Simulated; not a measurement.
# GeMn2F6, a composed functional: a self-consistent calculation at fixed positions

Program: an electronic-structure code (development build), plane waves with its own PAW datasets. The cell is a known structure type with other elements put in, at an estimated volume. It was generated, and needn't be a real material.

## Input

Lengths are in Å, energies in eV and positions fractional. Keys for the starting density, mixing and convergence are left out.

```yaml
crystal:
  lattice:
    - [0.0, 3.85652583, 3.85652583]
    - [3.85652583, 0.0, 3.85652583]
    - [3.85652583, 3.85652583, 0.0]
  atoms:
    - { symbol: Ge, position: [0.0, 0.0, 0.0] }
    - { symbol: Mn, position: [0.25, 0.25, 0.25] }
    - { symbol: Mn, position: [0.75, 0.75, 0.75] }
    - { symbol: F, position: [0.8, 0.2, 0.2] }
    - { symbol: F, position: [0.2, 0.8, 0.2] }
    - { symbol: F, position: [0.2, 0.8, 0.8] }
    - { symbol: F, position: [0.8, 0.2, 0.8] }
    - { symbol: F, position: [0.2, 0.2, 0.8] }
    - { symbol: F, position: [0.8, 0.8, 0.2] }
kpoints:
  mp_grid: { grid: [4, 4, 4], shift: [0.0, 0.0, 0.0] }
magnetization:
  spin_polarized: false
scf:
  occupations: { method: fermi_dirac }
  lower_state_search: "off"
hamiltonian:
  pseudopotentials: { kind: paw }
  xc: { exchange: rpw86, correlation: lyp }
basis:
  ecutwfc: 420
```

## Result

- Free energy: -17052.2442 eV per cell, -1894.6938 eV per atom (its zero depends on the PAW datasets)
- Energy extrapolated to zero smearing: -17051.7077 eV per cell
- Valence electrons: 86
- k-points at the start of the run: 8
- Spin: not polarised

Electrons near each atom are the smooth valence density's integral over a sphere (radii in Å: Ge 1.40, Mn 1.40, F 0.96). The spheres may overlap, only waves up to 11 Å⁻¹ are summed, and the values aren't ionic charges.

| Atom | Electrons |
|---|---|
| Ge 1 | 22.68 |
| Mn 2 | 13.66 |
| Mn 3 | 13.66 |
| F 4 | 7.00 |
| F 5 | 7.00 |
| F 6 | 7.00 |
| F 7 | 7.00 |
| F 8 | 7.00 |
| F 9 | 7.00 |

Long-wave Fourier components of the smooth valence density, as its integral over the cell times exp(-iG·r), in electrons:

| h k l | d, Å | Re | Im |
|---|---|---|---|
| 0 0 1 | 4.453 | 22.8 | 0.00 |
| 0 1 0 | 4.453 | 22.8 | 0.00 |
| 1 0 0 | 4.453 | 22.8 | 0.00 |
| 1 1 1 | 4.453 | 22.8 | 0.00 |
| 0 1 1 | 3.857 | 1.67 | 0.00 |
| 1 0 1 | 3.857 | 1.67 | 0.00 |
| 1 1 0 | 3.857 | 1.67 | 0.00 |
| 0 1 -1 | 2.727 | 22.3 | 0.00 |
| 1 0 -1 | 2.727 | 22.3 | 0.00 |
| 1 1 2 | 2.727 | 22.3 | 0.00 |
| 1 2 1 | 2.727 | 22.3 | 0.00 |
| 1 -1 0 | 2.727 | 22.3 | 0.00 |
| 2 1 1 | 2.727 | 22.3 | 0.00 |
| 0 1 2 | 2.326 | 6.43 | 0.00 |

This state isn't known to be the ground state.
